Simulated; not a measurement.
# Sr2CuO6Mo, r2SCAN +U: a self-consistent calculation at fixed positions

Program: an electronic-structure code (development build), plane waves with its own PAW datasets. The cell is a known structure type with other elements put in, then strained and with its atoms displaced. It was generated, and needn't be a real material.

## Input

Lengths are in Å, energies in eV and positions fractional. Keys for the starting density, mixing and convergence are left out.

```yaml
crystal:
  lattice:
    - [0.036739, 5.519712, -0.001326]
    - [5.62652, 0.036739, -0.002715]
    - [2.833734, 2.779253, -4.201727]
  atoms:
    - { symbol: Sr, position: [0.766925, 0.253091, 0.498428] }
    - { symbol: Sr, position: [0.245749, 0.743403, 0.511152] }
    - { symbol: Cu, position: [0.007376, 0.002722, 0.991656] }
    - { symbol: O, position: [0.27681, 0.275424, 0.454814] }
    - { symbol: O, position: [0.733701, 0.724167, 0.560695] }
    - { symbol: Mo, position: [0.518248, 0.5071, 0.994781] }
    - { symbol: O, position: [0.209171, 0.281361, 0.007799] }
    - { symbol: O, position: [0.28104, 0.783154, 0.00277] }
    - { symbol: O, position: [0.786815, 0.722661, 0.995023] }
    - { symbol: O, position: [0.709148, 0.217363, 0.986096] }
kpoints:
  mp_grid: { grid: [4, 4, 4], shift: [0.5, 0.0, 0.0] }
magnetization:
  spin_polarized: true
scf:
  occupations: { method: fermi_dirac }
hamiltonian:
  pseudopotentials: { kind: paw }
  xc: r2scan
  hubbard:
    projectors: all-electron-ortho-atomic
    sites:
      - { species: Cu, l: d, u_eff: 3.03 }
      - { species: Mo, l: d, u_eff: 2.75 }
basis:
  ecutwfc: 500
```

## Result

- Free energy: -22124.6066 eV per cell, -2212.4607 eV per atom (its zero depends on the PAW datasets)
- Energy extrapolated to zero smearing: -22124.6065 eV per cell
- Valence electrons: 89
- k-points at the start of the run: 32
- Spin: collinear
- Total spin moment of the cell: about 1.0 μB

Electrons near each atom are the smooth valence density's integral over a sphere (radii in Å: Sr 1.40, Cu 1.40, O 0.95, Mo 1.40). The spheres may overlap, only waves up to 11 Å⁻¹ are summed, and the values aren't ionic charges. The spin moments are the program's own, from other spheres that don't overlap.

| Atom | Electrons | Spin moment, μB |
|---|---|---|
| Sr 1 | 8.00 | 0.00 |
| Sr 2 | 7.98 | 0.00 |
| Cu 3 | 18.79 | 0.73 |
| O 4 | 5.73 | 0.00 |
| O 5 | 5.78 | 0.00 |
| Mo 6 | 13.48 | 0.02 |
| O 7 | 5.69 | 0.07 |
| O 8 | 5.71 | 0.07 |
| O 9 | 5.74 | 0.05 |
| O 10 | 5.73 | 0.05 |

Long-wave Fourier components of the smooth valence density, as the integral over the cell of the density times exp(-iG·r), in electrons:

| h k l | d, Å | Re | Im |
|---|---|---|---|
| 0 1 1 | 4.676 | 4.70 | 0.95 |
| 0 1 0 | 4.672 | 4.42 | 0.11 |
| 1 0 1 | 4.614 | 3.13 | 0.89 |
| 1 0 0 | 4.612 | 6.05 | 0.25 |
| 0 0 1 | 4.200 | 24.4 | 2.30 |
| 1 1 1 | 3.966 | 22.2 | -0.81 |
| 1 -1 0 | 3.914 | 22.4 | -0.94 |
| 1 1 2 | 2.885 | 20.5 | 1.09 |
| 1 1 0 | 2.882 | 20.6 | -1.79 |
| 1 -1 -1 | 2.864 | 20.4 | -1.88 |
| 1 -1 1 | 2.863 | 21.0 | -0.42 |
| 0 2 1 | 2.813 | 22.5 | -0.57 |
| 2 0 1 | 2.760 | 22.2 | -4.67 |
| 0 1 2 | 2.508 | 11.6 | 0.83 |

This state isn't known to be the ground state.
